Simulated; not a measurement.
# BiAgNa2Cl6, r2SCAN: a self-consistent calculation at fixed positions

Program: an electronic-structure code (development build), plane waves with its own PAW datasets. The cell is a known structure type with other elements put in, at an estimated volume, with no exact symmetry. It was generated, and needn't be a real material.

## Input

Lengths are in Å, energies in eV and positions fractional. Keys for the starting density, mixing and convergence are left out.

```yaml
crystal:
  lattice:
    - [0.2012127, 5.07237178, 5.07604156]
    - [5.47163631, 0.15294892, 5.12430533]
    - [5.5586097, 5.20760895, 0.06597653]
  atoms:
    - { symbol: Bi, position: [0.013838, 0.977397, 0.027127] }
    - { symbol: Ag, position: [0.531402, 0.476348, 0.502621] }
    - { symbol: Na, position: [0.818508, 0.705969, 0.740054] }
    - { symbol: Na, position: [0.199474, 0.28508, 0.278842] }
    - { symbol: Cl, position: [0.795522, 0.709496, 0.278657] }
    - { symbol: Cl, position: [0.228583, 0.245167, 0.745916] }
    - { symbol: Cl, position: [0.242749, 0.780375, 0.741072] }
    - { symbol: Cl, position: [0.756515, 0.265068, 0.228076] }
    - { symbol: Cl, position: [0.739707, 0.247025, 0.759885] }
    - { symbol: Cl, position: [0.239107, 0.759336, 0.238271] }
kpoints:
  mp_grid: { grid: [3, 3, 3], shift: [0.5, 0.5, 0.5] }
magnetization:
  spin_polarized: false
scf:
  occupations: { method: fermi_dirac }
  lower_state_search: "off"
hamiltonian:
  pseudopotentials: { kind: paw }
  xc: r2scan
basis:
  ecutwfc: 500
```

## Result

- Free energy: -29504.2222 eV per cell, -2950.4222 eV per atom (its zero depends on the PAW datasets)
- Energy extrapolated to zero smearing: -29504.2222 eV per cell
- Valence electrons: 94
- k-points at the start of the run: 14
- Spin: not polarised

Electrons near each atom are the smooth valence density's integral over a sphere (radii in Å: Bi 1.40, Ag 1.40, Na 1.40, Cl 1.28). The spheres may overlap, only waves up to 11 Å⁻¹ are summed, and the values aren't ionic charges.

| Atom | Electrons |
|---|---|
| Bi 1 | 12.99 |
| Ag 2 | 18.03 |
| Na 3 | 8.03 |
| Na 4 | 8.04 |
| Cl 5 | 6.33 |
| Cl 6 | 6.31 |
| Cl 7 | 6.23 |
| Cl 8 | 6.25 |
| Cl 9 | 6.31 |
| Cl 10 | 6.43 |

Long-wave Fourier components of the smooth valence density, as its integral over the cell times exp(-iG·r), in electrons:

| h k l | d, Å | Re | Im |
|---|---|---|---|
| 1 1 1 | 6.130 | -1.42 | -0.18 |
| 0 0 1 | 6.030 | -6.71 | -1.36 |
| 0 1 0 | 5.900 | -8.84 | -1.32 |
| 1 0 0 | 5.831 | 4.38 | 1.84 |
| 0 1 1 | 5.407 | 25.2 | 3.41 |
| 1 1 0 | 5.066 | 23.5 | -1.52 |
| 1 0 1 | 5.058 | 22.7 | -5.89 |
| 1 1 2 | 3.800 | 28.0 | -7.79 |
| 1 2 1 | 3.738 | 28.7 | 1.43 |
| 1 0 -1 | 3.658 | 26.8 | -0.33 |
| 1 -1 0 | 3.596 | 24.3 | -11.7 |
| 2 1 1 | 3.584 | 27.6 | -8.08 |
| 0 1 -1 | 3.575 | 27.9 | 2.65 |
| 1 2 2 | 3.293 | -8.96 | -1.34 |

This state isn't known to be the ground state.
